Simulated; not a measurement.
# Lu2Si2H7, PBE: a self-consistent calculation at fixed positions

Program: an electronic-structure code (development build), plane waves with its own PAW datasets. The cell is a known structure type with other elements put in, then strained and with its atoms displaced. It was generated, and needn't be a real material.

## Input

Lengths are in Å, energies in eV and positions fractional. Keys for the starting density, mixing and convergence are left out.

```yaml
crystal:
  lattice:
    - [3.343191, 4.175374, 0.020205]
    - [3.311586, -4.151185, 0.013742]
    - [0.940075, 0.00013, -4.453493]
  atoms:
    - { symbol: Lu, position: [0.311265, 0.684731, 0.004066] }
    - { symbol: Lu, position: [0.687184, 0.306391, 0.014181] }
    - { symbol: Si, position: [0.210834, 0.224881, 0.575868] }
    - { symbol: Si, position: [0.77589, 0.771091, 0.410018] }
    - { symbol: H, position: [0.995283, 0.996466, 0.506202] }
    - { symbol: H, position: [0.373123, 0.373026, 0.293871] }
    - { symbol: H, position: [0.631149, 0.626074, 0.688925] }
    - { symbol: H, position: [0.393329, 0.082502, 0.770849] }
    - { symbol: H, position: [0.920024, 0.631441, 0.217167] }
    - { symbol: H, position: [0.616859, 0.912059, 0.217051] }
    - { symbol: H, position: [0.074981, 0.372126, 0.78709] }
kpoints:
  mp_grid: { grid: [4, 4, 4], shift: [0.0, 0.0, 0.0] }
magnetization:
  spin_polarized: false
scf:
  occupations: { method: fermi_dirac }
  lower_state_search: "off"
hamiltonian:
  pseudopotentials: { kind: paw }
  xc: pbe
basis:
  ecutwfc: 420
```

## Result

- Free energy: -30843.4591 eV per cell, -2803.9508 eV per atom (its zero depends on the PAW datasets)
- Energy extrapolated to zero smearing: -30843.3800 eV per cell
- Valence electrons: 65
- k-points at the start of the run: 36
- Spin: not polarised

Electrons near each atom are the smooth valence density's integral over a sphere (radii in Å: Lu 1.40, Si 1.40, H 0.66). The spheres may overlap, only waves up to 11 Å⁻¹ are summed, and the values aren't ionic charges.

| Atom | Electrons |
|---|---|
| Lu 1 | 22.98 |
| Lu 2 | 22.98 |
| Si 3 | 3.84 |
| Si 4 | 4.00 |
| H 5 | 0.75 |
| H 6 | 0.78 |
| H 7 | 0.79 |
| H 8 | 0.70 |
| H 9 | 0.77 |
| H 10 | 0.75 |
| H 11 | 0.74 |

Long-wave Fourier components of the smooth valence density, as its integral over the cell times exp(-iG·r), in electrons:

| h k l | d, Å | Re | Im |
|---|---|---|---|
| 1 0 0 | 5.152 | -15.4 | 0.06 |
| 0 1 0 | 5.114 | -15.3 | -0.40 |
| 0 0 1 | 4.458 | 36.5 | -2.55 |
| 1 -1 0 | 4.163 | -23.1 | 0.79 |
| 1 0 1 | 3.671 | -12.1 | 0.78 |
| 0 1 1 | 3.661 | -13.7 | 0.54 |
| 1 1 0 | 3.259 | 31.3 | 1.08 |
| 1 0 -1 | 3.134 | -17.0 | -0.98 |
| 0 1 -1 | 3.123 | -14.7 | -1.14 |
| 1 -1 -1 | 3.045 | -27.1 | -0.61 |
| 1 -1 1 | 3.041 | -28.7 | 1.86 |
| 1 1 1 | 2.927 | 36.4 | -0.60 |
| 2 0 0 | 2.576 | -21.6 | -0.27 |
| 2 -1 0 | 2.561 | 28.3 | -0.36 |

This state isn't known to be the ground state.
